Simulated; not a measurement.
# Sr3Ru2O7, a composed functional: a self-consistent calculation at fixed positions

Program: an electronic-structure code (development build), plane waves with its own PAW datasets. The cell is a slab in vacuum. It was generated, and needn't be a real material.

## Input

Lengths are in Å, energies in eV and positions fractional. Keys for the starting density, mixing and convergence are left out.

```yaml
crystal:
  lattice:
    - [3.846909, 0.0, 0.0]
    - [-0.002692, 3.855041, 0.0]
    - [0.0, 0.0, 24.56455]
  atoms:
    - { symbol: Sr, position: [0.754374, 0.772519, 0.205957] }
    - { symbol: Sr, position: [0.72728, 0.759134, 0.366996] }
    - { symbol: Sr, position: [0.747476, 0.748851, 0.056012] }
    - { symbol: Ru, position: [0.245484, 0.274515, 0.127343] }
    - { symbol: Ru, position: [0.251921, 0.27001, 0.290736] }
    - { symbol: O, position: [0.241645, 0.240231, 0.210874] }
    - { symbol: O, position: [0.264172, 0.250619, 0.045244] }
    - { symbol: O, position: [0.262037, 0.265089, 0.36789] }
    - { symbol: O, position: [0.755215, 0.247117, 0.12655] }
    - { symbol: O, position: [0.248319, 0.7545, 0.130821] }
    - { symbol: O, position: [0.745071, 0.27008, 0.285267] }
    - { symbol: O, position: [0.244268, 0.767166, 0.287567] }
kpoints:
  mp_grid: { grid: [5, 5, 1], shift: [0.0, 0.0, 0.0] }
magnetization:
  spin_polarized: false
scf:
  occupations: { method: fermi_dirac }
  lower_state_search: "off"
hamiltonian:
  pseudopotentials: { kind: paw }
  xc: { exchange: { rpw86: 0.59, slater: 0.41 }, correlation: pbe }
basis:
  ecutwfc: 420
```

## Result

- Free energy: -26135.4552 eV per cell, -2177.9546 eV per atom (its zero depends on the PAW datasets)
- Energy extrapolated to zero smearing: -26135.2848 eV per cell
- Valence electrons: 104
- k-points at the start of the run: 13
- Spin: not polarised

Electrons near each atom are the smooth valence density's integral over a sphere (radii in Å: Sr 1.40, Ru 1.40, O 0.95). The spheres may overlap, only waves up to 11 Å⁻¹ are summed, and the values aren't ionic charges.

| Atom | Electrons |
|---|---|
| Sr 1 | 8.08 |
| Sr 2 | 8.03 |
| Sr 3 | 8.07 |
| Ru 4 | 16.07 |
| Ru 5 | 16.24 |
| O 6 | 5.72 |
| O 7 | 5.58 |
| O 8 | 5.66 |
| O 9 | 5.78 |
| O 10 | 5.78 |
| O 11 | 5.75 |
| O 12 | 5.75 |

Long-wave Fourier components of the smooth valence density, as its integral over the cell times exp(-iG·r), in electrons:

| h k l | d, Å | Re | Im |
|---|---|---|---|
| 0 0 1 | 24.564 | 21.1 | -79.1 |
| 0 0 2 | 12.282 | -27.7 | -16.2 |
| 0 0 3 | 8.188 | 7.53 | -8.52 |
| 0 0 4 | 6.141 | -14.0 | -22.9 |
| 0 0 5 | 4.913 | -19.1 | 5.23 |
| 0 0 6 | 4.094 | -0.61 | 10.5 |
| 0 1 0 | 3.855 | -2.09 | -20.3 |
| 1 0 0 | 3.847 | -0.93 | -20.4 |
| 0 1 1 | 3.808 | -17.2 | -3.09 |
| 0 1 -1 | 3.808 | 16.5 | -6.19 |
| 1 0 1 | 3.801 | -16.4 | -3.90 |
| 1 0 -1 | 3.801 | 18.0 | -4.65 |
| 0 1 2 | 3.678 | -4.34 | 9.08 |
| 0 1 -2 | 3.678 | 4.97 | 8.96 |

This state isn't known to be the ground state.
